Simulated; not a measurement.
# O6Lu2Ge2, a composed functional: a self-consistent calculation at fixed positions

Program: an electronic-structure code (development build), plane waves with its own PAW datasets. The cell is a known structure type with other elements put in, at an estimated volume. It was generated, and needn't be a real material.

## Input

Lengths are in Å, energies in eV and positions fractional. Keys for the starting density, mixing and convergence are left out.

```yaml
crystal:
  lattice:
    - [2.56272, 4.43876, 0.0]
    - [-2.56272, 4.43876, 0.0]
    - [0.0, -2.95917, 5.003335]
  atoms:
    - { symbol: O, position: [0.5621, 0.9638, 0.7149] }
    - { symbol: O, position: [0.189, 0.5621, 0.7149] }
    - { symbol: O, position: [0.9638, 0.189, 0.7149] }
    - { symbol: O, position: [0.4379, 0.0362, 0.2851] }
    - { symbol: O, position: [0.811, 0.4379, 0.2851] }
    - { symbol: O, position: [0.0362, 0.811, 0.2851] }
    - { symbol: Lu, position: [0.36694, 0.36694, 0.10082] }
    - { symbol: Lu, position: [0.63306, 0.63306, 0.89918] }
    - { symbol: Ge, position: [0.15927, 0.15927, 0.47781] }
    - { symbol: Ge, position: [0.84073, 0.84073, 0.52219] }
kpoints:
  mp_grid: { grid: [4, 4, 4], shift: [0.0, 0.0, 0.5] }
magnetization:
  spin_polarized: false
scf:
  occupations: { method: methfessel_paxton, width: 0.0464 }
  lower_state_search: "off"
hamiltonian:
  pseudopotentials: { kind: paw }
  xc: { exchange: r2scan, correlation: pbe }
basis:
  ecutwfc: 500
```

## Result

- Free energy: -41505.3901 eV per cell, -4150.5390 eV per atom (its zero depends on the PAW datasets)
- Energy extrapolated to zero smearing: -41505.3904 eV per cell
- Valence electrons: 114
- k-points at the start of the run: 12
- Spin: not polarised

Electrons near each atom are the smooth valence density's integral over a sphere (radii in Å: O 0.95, Lu 1.40, Ge 1.40). The spheres may overlap, only waves up to 11 Å⁻¹ are summed, and the values aren't ionic charges.

| Atom | Electrons |
|---|---|
| O 1 | 5.84 |
| O 2 | 5.84 |
| O 3 | 5.84 |
| O 4 | 5.84 |
| O 5 | 5.84 |
| O 6 | 5.84 |
| Lu 7 | 23.16 |
| Lu 8 | 23.16 |
| Ge 9 | 14.33 |
| Ge 10 | 14.33 |

Long-wave Fourier components of the smooth valence density, as its integral over the cell times exp(-iG·r), in electrons:

| h k l | d, Å | Re | Im |
|---|---|---|---|
| 0 0 1 | 5.003 | 3.89 | 0.00 |
| 0 1 0 | 4.256 | -10.6 | 0.00 |
| 1 0 0 | 4.256 | -10.6 | 0.00 |
| 1 1 -1 | 4.256 | -10.6 | 0.00 |
| 0 1 -1 | 3.821 | -17.0 | 0.00 |
| 1 0 -1 | 3.821 | -17.0 | 0.00 |
| 1 1 0 | 3.821 | -17.0 | 0.00 |
| 0 1 1 | 2.866 | -43.1 | 0.00 |
| 1 0 1 | 2.866 | -43.1 | 0.00 |
| 1 1 -2 | 2.866 | -43.1 | 0.00 |
| 1 2 -1 | 2.563 | 37.6 | 0.00 |
| 1 -1 0 | 2.563 | 37.6 | 0.00 |
| 2 1 -1 | 2.563 | 37.6 | 0.00 |
| 0 0 2 | 2.502 | 4.26 | 0.00 |

This state isn't known to be the ground state.
